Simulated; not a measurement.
# Si2Ge2Dy, PBE +U: a self-consistent calculation at fixed positions

Program: an electronic-structure code (development build), plane waves with its own PAW datasets. The cell is a known structure type with other elements put in, at an estimated volume. It was generated, and needn't be a real material.

## Input

Lengths are in Å, energies in eV and positions fractional. Keys for the starting density, mixing and convergence are left out.

```yaml
crystal:
  lattice:
    - [0.0, 4.164146, 0.0]
    - [4.164146, 0.0, 0.0]
    - [2.082073, 2.082073, -5.219077]
  atoms:
    - { symbol: Si, position: [0.38, 0.38, 0.24] }
    - { symbol: Si, position: [0.62, 0.62, 0.76] }
    - { symbol: Ge, position: [0.75, 0.25, 0.5] }
    - { symbol: Ge, position: [0.25, 0.75, 0.5] }
    - { symbol: Dy, position: [0.0, 0.0, 0.0] }
kpoints:
  mp_grid: { grid: [5, 5, 4], shift: [0.0, 0.0, 0.0] }
magnetization:
  spin_polarized: false
scf:
  occupations: { method: fermi_dirac }
hamiltonian:
  pseudopotentials: { kind: paw }
  xc: pbe
  hubbard:
    projectors: all-electron-ortho-atomic
    sites: [{ species: Dy, l: f, u_eff: 5.13 }]
basis:
  ecutwfc: 420
```

## Result

- Free energy: -20461.4456 eV per cell, -4092.2891 eV per atom (its zero depends on the PAW datasets)
- Energy extrapolated to zero smearing: -20461.4050 eV per cell
- Valence electrons: 56
- k-points at the start of the run: 51 (the crystal's symmetry wasn't imposed)
- Spin: not polarised

Electrons near each atom are the smooth valence density's integral over a sphere (radii in Å: Si 1.40, Ge 1.40, Dy 1.40). The spheres may overlap, only waves up to 11 Å⁻¹ are summed, and the values aren't ionic charges.

| Atom | Electrons |
|---|---|
| Si 1 | 3.63 |
| Si 2 | 3.63 |
| Ge 3 | 13.21 |
| Ge 4 | 13.21 |
| Dy 5 | 17.92 |

Eigenvalues of the Hubbard occupation matrices (for one spin):

- Dy 5 4f: 0.00 0.00 0.97 0.98 0.99 0.99 0.99

Long-wave Fourier components of the smooth valence density, as its integral over the cell times exp(-iG·r), in electrons:

| h k l | d, Å | Re | Im |
|---|---|---|---|
| 0 0 1 | 5.219 | -7.14 | 0.00 |
| 0 1 0 | 3.868 | 12.1 | 0.00 |
| 0 1 1 | 3.868 | 12.1 | 0.00 |
| 1 0 0 | 3.868 | 12.1 | 0.00 |
| 1 0 1 | 3.868 | 12.1 | 0.00 |
| 1 1 1 | 2.945 | -4.56 | 0.00 |
| 1 -1 0 | 2.945 | -4.55 | 0.00 |
| 0 1 2 | 2.670 | 12.6 | 0.00 |
| 0 1 -1 | 2.670 | 12.6 | 0.00 |
| 1 0 2 | 2.670 | 12.6 | 0.00 |
| 1 0 -1 | 2.670 | 12.6 | 0.00 |
| 0 0 2 | 2.610 | 27.9 | 0.00 |
| 1 1 0 | 2.564 | 28.9 | 0.00 |
| 1 1 2 | 2.564 | 28.9 | 0.00 |

This state isn't known to be the ground state.
